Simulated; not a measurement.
# Au4Ba2P8As, PBE: a self-consistent calculation at fixed positions

Program: an electronic-structure code (development build), plane waves with its own PAW datasets. The cell is a crystal's, with a point defect. It was generated, and needn't be a real material.

## Input

Lengths are in Å, energies in eV and positions fractional. Keys for the starting density, mixing and convergence are left out.

```yaml
crystal:
  lattice:
    - [-3.281356, 4.542941, -0.007861]
    - [3.275331, -0.023794, 11.074198]
    - [3.25866, 4.52626, -0.004685]
  atoms:
    - { symbol: Au, position: [0.296758, 0.582711, 0.963704] }
    - { symbol: Au, position: [0.983233, 0.931131, 0.29479] }
    - { symbol: Au, position: [0.721489, 0.422635, 0.038932] }
    - { symbol: Au, position: [0.048783, 0.070955, 0.701776] }
    - { symbol: Ba, position: [0.12386, 0.24713, 0.142894] }
    - { symbol: Ba, position: [0.866022, 0.752278, 0.906451] }
    - { symbol: P, position: [0.148584, 0.597324, 0.41242] }
    - { symbol: P, position: [0.48776, 0.601411, 0.505421] }
    - { symbol: P, position: [0.533124, 0.891215, 0.518123] }
    - { symbol: P, position: [0.406734, 0.922428, 0.119996] }
    - { symbol: P, position: [0.849159, 0.407409, 0.580918] }
    - { symbol: P, position: [0.499213, 0.401276, 0.50534] }
    - { symbol: P, position: [0.480172, 0.099223, 0.525112] }
    - { symbol: P, position: [0.586614, 0.085565, 0.896525] }
    - { symbol: As, position: [0.6236, 0.273264, 0.45603] }
kpoints:
  mp_grid: { grid: [4, 2, 4], shift: [0.0, 0.5, 0.0] }
magnetization:
  spin_polarized: false
scf:
  occupations: { method: fermi_dirac }
  lower_state_search: "off"
hamiltonian:
  pseudopotentials: { kind: paw }
  xc: pbe
basis:
  ecutwfc: 420
```

## Result

- Free energy: -75394.0960 eV per cell, -5026.2731 eV per atom (its zero depends on the PAW datasets)
- Energy extrapolated to zero smearing: -75393.9985 eV per cell
- Valence electrons: 151
- k-points at the start of the run: 16
- Spin: not polarised

Electrons near each atom are the smooth valence density's integral over a sphere (radii in Å: Au 1.40, Ba 1.40, P 1.39, As 1.40). The spheres may overlap, only waves up to 11 Å⁻¹ are summed, and the values aren't ionic charges.

| Atom | Electrons |
|---|---|
| Au 1 | 17.92 |
| Au 2 | 18.02 |
| Au 3 | 17.96 |
| Au 4 | 17.99 |
| Ba 5 | 7.40 |
| Ba 6 | 7.34 |
| P 7 | 4.71 |
| P 8 | 4.76 |
| P 9 | 4.40 |
| P 10 | 4.95 |
| P 11 | 4.98 |
| P 12 | 6.21 |
| P 13 | 5.38 |
| P 14 | 4.91 |
| As 15 | 15.73 |

Long-wave Fourier components of the smooth valence density, as its integral over the cell times exp(-iG·r), in electrons:

| h k l | d, Å | Re | Im |
|---|---|---|---|
| 0 1 0 | 11.073 | -0.49 | -13.8 |
| 0 2 0 | 5.536 | 22.7 | 2.59 |
| 1 -1 0 | 5.173 | 11.5 | -12.5 |
| 1 0 0 | 5.168 | 7.62 | 6.46 |
| 0 0 1 | 5.148 | 4.34 | -4.61 |
| 0 1 1 | 5.146 | -22.1 | 14.6 |
| 1 0 1 | 4.535 | 8.76 | -6.75 |
| 1 -2 0 | 4.319 | 45.3 | -8.61 |
| 1 1 0 | 4.310 | 41.9 | 3.24 |
| 0 1 -1 | 4.303 | -24.4 | 12.0 |
| 0 2 1 | 4.299 | 39.1 | -0.15 |
| 1 -1 1 | 4.200 | -13.4 | 11.2 |
| 1 1 1 | 4.192 | 4.01 | -10.8 |
| 0 3 0 | 3.691 | 10.4 | 9.97 |

This state isn't known to be the ground state.
